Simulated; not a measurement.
# Pd3La, a composed functional: a self-consistent calculation at fixed positions

Program: an electronic-structure code (development build), plane waves with its own PAW datasets. The cell matches entry 1523422 of the Crystallography Open Database, at 0.981 times its volume per atom.

## Input

Lengths are in Å, energies in eV and positions fractional. Keys for the starting density, mixing and convergence are left out.

```yaml
crystal:
  lattice:
    - [4.200362, 0.0, 0.0]
    - [0.0, 4.200362, 0.0]
    - [0.0, 0.0, 4.200362]
  atoms:
    - { symbol: Pd, position: [0.0, 0.5, 0.5], spin: 1.0 }
    - { symbol: Pd, position: [0.5, 0.0, 0.5], spin: 1.0 }
    - { symbol: Pd, position: [0.5, 0.5, 0.0], spin: 1.0 }
    - { symbol: La, position: [0.0, 0.0, 0.0], spin: 0.0 }
kpoints:
  mp_grid: { grid: [3, 3, 3], shift: [0, 0, 0] }
magnetization:
  spin_polarized: true
scf:
  occupations: { method: fermi_dirac, width: 0.0146 }
  lower_state_search: full
hamiltonian:
  pseudopotentials: { kind: paw }
  xc: { exchange: pbesol, correlation: pbesol, exx: { coeff: 0.062 } }
basis:
  ecutwfc: 420
```

## Result

The hybrid ran on the mesh above. Its free energy and density were then corrected to a 4×4×4 mesh, by adding the change that a PBEsol run showed between the two meshes.

- Free energy: -26906.7131 eV per cell, -6726.6783 eV per atom (its zero depends on the PAW datasets)
- Valence electrons: 65
- Spin: collinear
- Total spin moment of the cell: about 0.1 μB

Electrons near each atom are the smooth valence density's integral over a sphere (radii in Å: Pd 1.40, La 1.40). The spheres may overlap, only waves up to 11 Å⁻¹ are summed, and the values aren't ionic charges. The spin moments are the program's own, from other spheres that don't overlap.

| Atom | Electrons | Spin moment, μB |
|---|---|---|
| Pd 1 | 17.29 | 0.02 |
| Pd 2 | 17.29 | 0.02 |
| Pd 3 | 17.29 | 0.02 |
| La 4 | 8.39 | 0.01 |

Long-wave Fourier components of the smooth valence density, as its integral over the cell times exp(-iG·r), in electrons:

| h k l | d, Å | Re | Im |
|---|---|---|---|
| 0 0 1 | 4.200 | -8.02 | 0.00 |
| 0 1 0 | 4.200 | -8.02 | 0.00 |
| 1 0 0 | 4.200 | -8.02 | 0.00 |
| 0 1 1 | 2.970 | -7.63 | 0.00 |
| 0 1 -1 | 2.970 | -7.63 | 0.00 |
| 1 0 1 | 2.970 | -7.63 | 0.00 |
| 1 0 -1 | 2.970 | -7.63 | 0.00 |
| 1 1 0 | 2.970 | -7.63 | 0.00 |
| 1 -1 0 | 2.970 | -7.63 | 0.00 |
| 1 1 1 | 2.425 | 31.1 | 0.00 |
| 1 1 -1 | 2.425 | 31.1 | 0.00 |
| 1 -1 1 | 2.425 | 31.1 | 0.00 |
| 1 -1 -1 | 2.425 | 31.1 | 0.00 |
| 0 0 2 | 2.100 | 25.5 | 0.00 |

This state isn't known to be the ground state.
